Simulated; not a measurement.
# In2MgTe4, a composed functional: a self-consistent calculation at fixed positions

Program: an electronic-structure code (development build), plane waves with its own PAW datasets. The cell is a crystal's, with a point defect. It was generated, and needn't be a real material.

## Input

Lengths are in Å, energies in eV and positions fractional. Keys for the starting density, mixing and convergence are left out.

```yaml
crystal:
  lattice:
    - [-0.068045, 6.008388, 0.056584]
    - [6.01139, -0.068045, 0.006375]
    - [2.965299, 2.913606, -6.057449]
  atoms:
    - { symbol: In, position: [0.502323, 0.496475, 0.996237] }
    - { symbol: In, position: [0.746506, 0.24185, 0.505321] }
    - { symbol: Mg, position: [0.996446, 0.006351, 0.999453] }
    - { symbol: Te, position: [0.379724, 0.364174, 0.754846] }
    - { symbol: Te, position: [0.629686, 0.127143, 0.248574] }
    - { symbol: Te, position: [0.872621, 0.865025, 0.754672] }
    - { symbol: Te, position: [0.12727, 0.623745, 0.252694] }
kpoints:
  mp_grid: { grid: [4, 4, 3], shift: [0.0, 0.5, 0.0] }
magnetization:
  spin_polarized: false
scf:
  occupations: { method: fermi_dirac }
  lower_state_search: "off"
hamiltonian:
  pseudopotentials: { kind: paw }
  xc: { exchange: r2scan, correlation: pbe }
basis:
  ecutwfc: 500
```

## Result

- Free energy: -41129.9538 eV per cell, -5875.7077 eV per atom (its zero depends on the PAW datasets)
- Energy extrapolated to zero smearing: -41129.9538 eV per cell
- Valence electrons: 100
- k-points at the start of the run: 24
- Spin: not polarised

Electrons near each atom are the smooth valence density's integral over a sphere (radii in Å: In 1.40, Mg 1.40, Te 1.40). The spheres may overlap, only waves up to 11 Å⁻¹ are summed, and the values aren't ionic charges.

| Atom | Electrons |
|---|---|
| In 1 | 11.72 |
| In 2 | 11.69 |
| Mg 3 | 9.19 |
| Te 4 | 14.39 |
| Te 5 | 14.37 |
| Te 6 | 14.36 |
| Te 7 | 14.29 |

Long-wave Fourier components of the smooth valence density, as its integral over the cell times exp(-iG·r), in electrons:

| h k l | d, Å | Re | Im |
|---|---|---|---|
| 0 0 1 | 6.088 | 9.54 | 0.62 |
| 1 0 0 | 5.427 | -2.47 | 11.4 |
| 0 1 0 | 5.395 | -1.57 | -11.3 |
| 0 1 1 | 5.384 | -2.05 | 9.71 |
| 1 0 1 | 5.347 | -2.61 | -10.7 |
| 1 -1 0 | 4.298 | 7.85 | -0.85 |
| 1 1 1 | 4.201 | 7.88 | -1.54 |
| 1 -1 -1 | 3.530 | 23.4 | -43.0 |
| 1 -1 1 | 3.492 | 27.1 | 42.4 |
| 1 1 0 | 3.482 | 23.7 | 43.0 |
| 1 1 2 | 3.434 | 23.5 | -41.7 |
| 1 0 -1 | 3.393 | -0.33 | -7.05 |
| 0 1 -1 | 3.367 | -1.16 | 7.38 |
| 0 1 2 | 3.360 | -1.14 | -9.10 |

This state isn't known to be the ground state.
